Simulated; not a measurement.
# Mn3Tm3Ge3, a composed functional: a self-consistent calculation at fixed positions

Program: an electronic-structure code (development build), plane waves with its own PAW datasets. The cell is a known structure type with other elements put in, at an estimated volume. It was generated, and needn't be a real material.

## Input

Lengths are in Å, energies in eV and positions fractional. Keys for the starting density, mixing and convergence are left out.

```yaml
crystal:
  lattice:
    - [6.69405008, 0.0, 0.0]
    - [-3.34702504, 5.79721733, 0.0]
    - [0.0, 0.0, 3.87435432]
  atoms:
    - { symbol: Mn, position: [0.0, 0.0, 0.0] }
    - { symbol: Tm, position: [0.5867, 0.0, 0.0] }
    - { symbol: Tm, position: [0.4133, 0.4133, 0.0] }
    - { symbol: Tm, position: [0.0, 0.5867, 0.0] }
    - { symbol: Ge, position: [0.2467, 0.0, 0.5] }
    - { symbol: Ge, position: [0.7533, 0.7533, 0.5] }
    - { symbol: Ge, position: [0.0, 0.2467, 0.5] }
    - { symbol: Mn, position: [0.3333, 0.6667, 0.5] }
    - { symbol: Mn, position: [0.6667, 0.3333, 0.5] }
kpoints:
  mp_grid: { grid: [3, 3, 5], shift: [0.0, 0.0, 0.5] }
magnetization:
  spin_polarized: false
scf:
  occupations: { method: fermi_dirac, width: 0.0215 }
  lower_state_search: "off"
hamiltonian:
  pseudopotentials: { kind: paw }
  xc: { exchange: slater, correlation: lda }
basis:
  ecutwfc: 420
```

## Result

- Free energy: -62218.2514 eV per cell, -6913.1390 eV per atom (its zero depends on the PAW datasets)
- Energy extrapolated to zero smearing: -62218.2149 eV per cell
- Valence electrons: 156
- k-points at the start of the run: 12
- Spin: not polarised

Electrons near each atom are the smooth valence density's integral over a sphere (radii in Å: Mn 1.40, Tm 1.40, Ge 1.40). The spheres may overlap, only waves up to 11 Å⁻¹ are summed, and the values aren't ionic charges.

| Atom | Electrons |
|---|---|
| Mn 1 | 14.90 |
| Tm 2 | 21.14 |
| Tm 3 | 21.14 |
| Tm 4 | 21.14 |
| Ge 5 | 13.24 |
| Ge 6 | 13.24 |
| Ge 7 | 13.24 |
| Mn 8 | 14.72 |
| Mn 9 | 14.72 |

Long-wave Fourier components of the smooth valence density, as its integral over the cell times exp(-iG·r), in electrons:

| h k l | d, Å | Re | Im |
|---|---|---|---|
| 1 -1 0 | 5.797 | -1.52 | 0.00 |
| 0 1 0 | 5.797 | -1.50 | 0.00 |
| 1 0 0 | 5.797 | -1.50 | 0.00 |
| 0 0 1 | 3.874 | 8.94 | 0.00 |
| 1 -2 0 | 3.347 | 2.68 | 12.1 |
| 2 -1 0 | 3.347 | 2.68 | -12.1 |
| 1 1 0 | 3.347 | 2.68 | 12.1 |
| 1 -1 1 | 3.221 | -0.29 | 0.00 |
| 1 -1 -1 | 3.221 | -0.29 | 0.00 |
| 0 1 1 | 3.221 | -0.31 | 0.00 |
| 0 1 -1 | 3.221 | -0.31 | 0.00 |
| 1 0 1 | 3.221 | -0.31 | 0.00 |
| 1 0 -1 | 3.221 | -0.31 | 0.00 |
| 2 -2 0 | 2.899 | 20.2 | 0.00 |

This state isn't known to be the ground state.
